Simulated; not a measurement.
# F6NaBiCs2, PBEsol: a self-consistent calculation at fixed positions

Program: an electronic-structure code (development build), plane waves with its own PAW datasets. The cell is strained, with displaced atoms. It was generated, and needn't be a real material.

## Input

Lengths are in Å, energies in eV and positions fractional. Keys for the starting density, mixing and convergence are left out.

```yaml
crystal:
  lattice:
    - [0.000912, 4.735433, 4.753428]
    - [4.577209, 0.115411, 4.638928]
    - [4.533311, 4.577035, 0.15931]
  atoms:
    - { symbol: F, position: [0.766289, 0.261704, 0.243877] }
    - { symbol: F, position: [0.239357, 0.766281, 0.264384] }
    - { symbol: F, position: [0.245548, 0.738067, 0.769163] }
    - { symbol: F, position: [0.749109, 0.248279, 0.768233] }
    - { symbol: F, position: [0.262052, 0.209469, 0.761236] }
    - { symbol: F, position: [0.773894, 0.757571, 0.218654] }
    - { symbol: Na, position: [0.497555, 0.493699, 0.52465] }
    - { symbol: Bi, position: [0.011721, 0.009643, 0.961985] }
    - { symbol: Cs, position: [0.245433, 0.229371, 0.239398] }
    - { symbol: Cs, position: [0.744599, 0.73688, 0.763083] }
kpoints:
  mp_grid: { grid: [4, 4, 4], shift: [0.0, 0.0, 0.0] }
magnetization:
  spin_polarized: false
scf:
  occupations: { method: fermi_dirac, width: 0.0135 }
  lower_state_search: "off"
hamiltonian:
  pseudopotentials: { kind: paw }
  xc: pbesol
basis:
  ecutwfc: 420
```

## Result

- Free energy: -29701.3733 eV per cell, -2970.1373 eV per atom (its zero depends on the PAW datasets)
- Energy extrapolated to zero smearing: -29701.3733 eV per cell
- Valence electrons: 84
- k-points at the start of the run: 36
- Spin: not polarised

Electrons near each atom are the smooth valence density's integral over a sphere (radii in Å: F 0.96, Na 1.40, Bi 1.40, Cs 1.40). The spheres may overlap, only waves up to 11 Å⁻¹ are summed, and the values aren't ionic charges.

| Atom | Electrons |
|---|---|
| F 1 | 6.65 |
| F 2 | 6.65 |
| F 3 | 6.70 |
| F 4 | 6.71 |
| F 5 | 6.71 |
| F 6 | 6.67 |
| Na 7 | 8.36 |
| Bi 8 | 12.79 |
| Cs 9 | 6.69 |
| Cs 10 | 6.69 |

Long-wave Fourier components of the smooth valence density, as its integral over the cell times exp(-iG·r), in electrons:

| h k l | d, Å | Re | Im |
|---|---|---|---|
| 1 1 1 | 5.403 | 2.29 | 1.84 |
| 1 0 0 | 5.402 | 5.45 | -1.00 |
| 0 1 0 | 5.227 | 5.64 | -0.76 |
| 0 0 1 | 5.160 | 7.20 | 3.72 |
| 1 1 0 | 4.610 | 20.6 | -2.98 |
| 1 0 1 | 4.592 | 20.2 | -0.34 |
| 0 1 1 | 4.554 | 20.0 | 0.72 |
| 2 1 1 | 3.355 | 11.1 | 1.09 |
| 1 2 1 | 3.257 | 10.9 | -1.13 |
| 1 -1 0 | 3.250 | 10.5 | -3.76 |
| 1 0 -1 | 3.224 | 10.5 | 2.40 |
| 1 1 2 | 3.218 | 9.99 | 7.05 |
| 0 1 -1 | 3.161 | 10.2 | -0.97 |
| 2 2 1 | 2.828 | -3.64 | 0.36 |

This state isn't known to be the ground state.
